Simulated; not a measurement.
# Bi2Li2F8P, r2SCAN: a self-consistent calculation at fixed positions

Program: an electronic-structure code (development build), plane waves with its own PAW datasets. The cell is a crystal's, with a point defect. It was generated, and needn't be a real material.

## Input

Lengths are in Å, energies in eV and positions fractional. Keys for the starting density, mixing and convergence are left out.

```yaml
crystal:
  lattice:
    - [-0.00106, 5.5592, -0.001042]
    - [5.561074, -0.00106, 0.000853]
    - [2.779097, 2.780183, -5.937145]
  atoms:
    - { symbol: Bi, position: [0.992805, 0.009982, 0.002379] }
    - { symbol: Bi, position: [0.734296, 0.254802, 0.510829] }
    - { symbol: Li, position: [0.526194, 0.497161, 0.984214] }
    - { symbol: Li, position: [0.239399, 0.76191, 0.482106] }
    - { symbol: F, position: [0.332952, 0.387594, 0.633114] }
    - { symbol: F, position: [0.131252, 0.261905, 0.176179] }
    - { symbol: F, position: [0.044654, 0.949764, 0.657843] }
    - { symbol: F, position: [0.687004, 0.572277, 0.159172] }
    - { symbol: F, position: [0.436995, 0.883441, 0.84539] }
    - { symbol: F, position: [0.638244, 0.004291, 0.323296] }
    - { symbol: F, position: [0.734178, 0.317034, 0.831004] }
    - { symbol: F, position: [0.052185, 0.682426, 0.352494] }
    - { symbol: P, position: [0.760013, 0.640198, 0.626086] }
kpoints:
  mp_grid: { grid: [4, 4, 3], shift: [0.0, 0.0, 0.0] }
magnetization:
  spin_polarized: false
scf:
  occupations: { method: gaussian, width: 0.108 }
  lower_state_search: "off"
hamiltonian:
  pseudopotentials: { kind: paw }
  xc: r2scan
basis:
  ecutwfc: 500
```

## Result

- Free energy: -32471.5254 eV per cell, -2497.8096 eV per atom (its zero depends on the PAW datasets)
- Energy extrapolated to zero smearing: -32471.5135 eV per cell
- Valence electrons: 97
- k-points at the start of the run: 26
- Spin: not polarised

Electrons near each atom are the smooth valence density's integral over a sphere (radii in Å: Bi 1.40, Li 1.40, F 0.96, P 1.39). The spheres may overlap, only waves up to 11 Å⁻¹ are summed, and the values aren't ionic charges.

| Atom | Electrons |
|---|---|
| Bi 1 | 12.34 |
| Bi 2 | 12.56 |
| Li 3 | 3.48 |
| Li 4 | 3.49 |
| F 5 | 6.71 |
| F 6 | 6.69 |
| F 7 | 6.70 |
| F 8 | 6.69 |
| F 9 | 6.70 |
| F 10 | 6.71 |
| F 11 | 6.81 |
| F 12 | 6.75 |
| P 13 | 5.01 |

Long-wave Fourier components of the smooth valence density, as its integral over the cell times exp(-iG·r), in electrons:

| h k l | d, Å | Re | Im |
|---|---|---|---|
| 0 0 1 | 5.937 | -4.24 | 2.26 |
| 0 1 0 | 5.037 | 7.54 | -8.71 |
| 0 1 1 | 5.035 | 10.5 | 5.91 |
| 1 0 1 | 5.035 | 6.00 | -9.78 |
| 1 0 0 | 5.034 | 8.33 | 13.7 |
| 1 -1 0 | 3.932 | 2.43 | -4.45 |
| 1 1 1 | 3.931 | 2.96 | -4.39 |
| 1 -1 1 | 3.279 | 20.3 | 2.98 |
| 1 -1 -1 | 3.278 | 11.5 | 4.03 |
| 1 1 2 | 3.278 | 15.7 | 2.01 |
| 1 1 0 | 3.277 | 17.8 | -1.53 |
| 0 1 -1 | 3.225 | 1.50 | -1.21 |
| 1 0 2 | 3.225 | -0.46 | -2.74 |
| 0 1 2 | 3.224 | -4.60 | 4.32 |

This state isn't known to be the ground state.
